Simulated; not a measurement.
# Pd2Lu4, LDA: a self-consistent calculation at fixed positions

Program: an electronic-structure code (development build), plane waves with its own PAW datasets. The cell is a known structure type with other elements put in, at an estimated volume. It was generated, and needn't be a real material.

## Input

Lengths are in Å, energies in eV and positions fractional. Keys for the starting density, mixing and convergence are left out.

```yaml
crystal:
  lattice:
    - [6.02901932, 0.0, 0.0]
    - [0.0, 6.02901932, 0.0]
    - [0.0, 0.0, 4.11675355]
  atoms:
    - { symbol: Pd, position: [0.0, 0.0, 0.0] }
    - { symbol: Pd, position: [0.5, 0.5, 0.5] }
    - { symbol: Lu, position: [0.302, 0.302, 0.0] }
    - { symbol: Lu, position: [0.198, 0.802, 0.5] }
    - { symbol: Lu, position: [0.698, 0.698, 0.0] }
    - { symbol: Lu, position: [0.802, 0.198, 0.5] }
kpoints:
  mp_grid: { grid: [3, 3, 5], shift: [0.0, 0.0, 0.0] }
magnetization:
  spin_polarized: false
scf:
  occupations: { method: tetrahedron }
  lower_state_search: "off"
hamiltonian:
  pseudopotentials: { kind: paw }
  xc: lda
basis:
  ecutwfc: 420
```

## Result

- Free energy: -71662.9053 eV per cell, -11943.8176 eV per atom (its zero depends on the PAW datasets)
- Valence electrons: 136
- k-points at the start of the run: 9
- Spin: not polarised

Electrons near each atom are the smooth valence density's integral over a sphere (radii in Å: Pd 1.40, Lu 1.40). The spheres may overlap, only waves up to 11 Å⁻¹ are summed, and the values aren't ionic charges.

| Atom | Electrons |
|---|---|
| Pd 1 | 17.75 |
| Pd 2 | 17.75 |
| Lu 3 | 23.01 |
| Lu 4 | 23.01 |
| Lu 5 | 23.01 |
| Lu 6 | 23.01 |

Long-wave Fourier components of the smooth valence density, as its integral over the cell times exp(-iG·r), in electrons:

| h k l | d, Å | Re | Im |
|---|---|---|---|
| 1 1 0 | 4.263 | 37.3 | 0.00 |
| 1 -1 0 | 4.263 | 37.3 | 0.00 |
| 0 1 1 | 3.400 | 1.95 | 0.00 |
| 0 1 -1 | 3.400 | 1.95 | 0.00 |
| 1 0 1 | 3.400 | 1.95 | 0.00 |
| 1 0 -1 | 3.400 | 1.95 | 0.00 |
| 0 2 0 | 3.014 | -31.3 | 0.00 |
| 2 0 0 | 3.014 | -31.3 | 0.00 |
| 1 1 1 | 2.961 | -61.1 | 0.00 |
| 1 1 -1 | 2.961 | -61.1 | 0.00 |
| 1 -1 1 | 2.961 | 61.1 | 0.00 |
| 1 -1 -1 | 2.961 | 61.1 | 0.00 |
| 1 2 0 | 2.696 | 37.0 | 0.00 |
| 1 -2 0 | 2.696 | -37.0 | 0.00 |

This state isn't known to be the ground state.
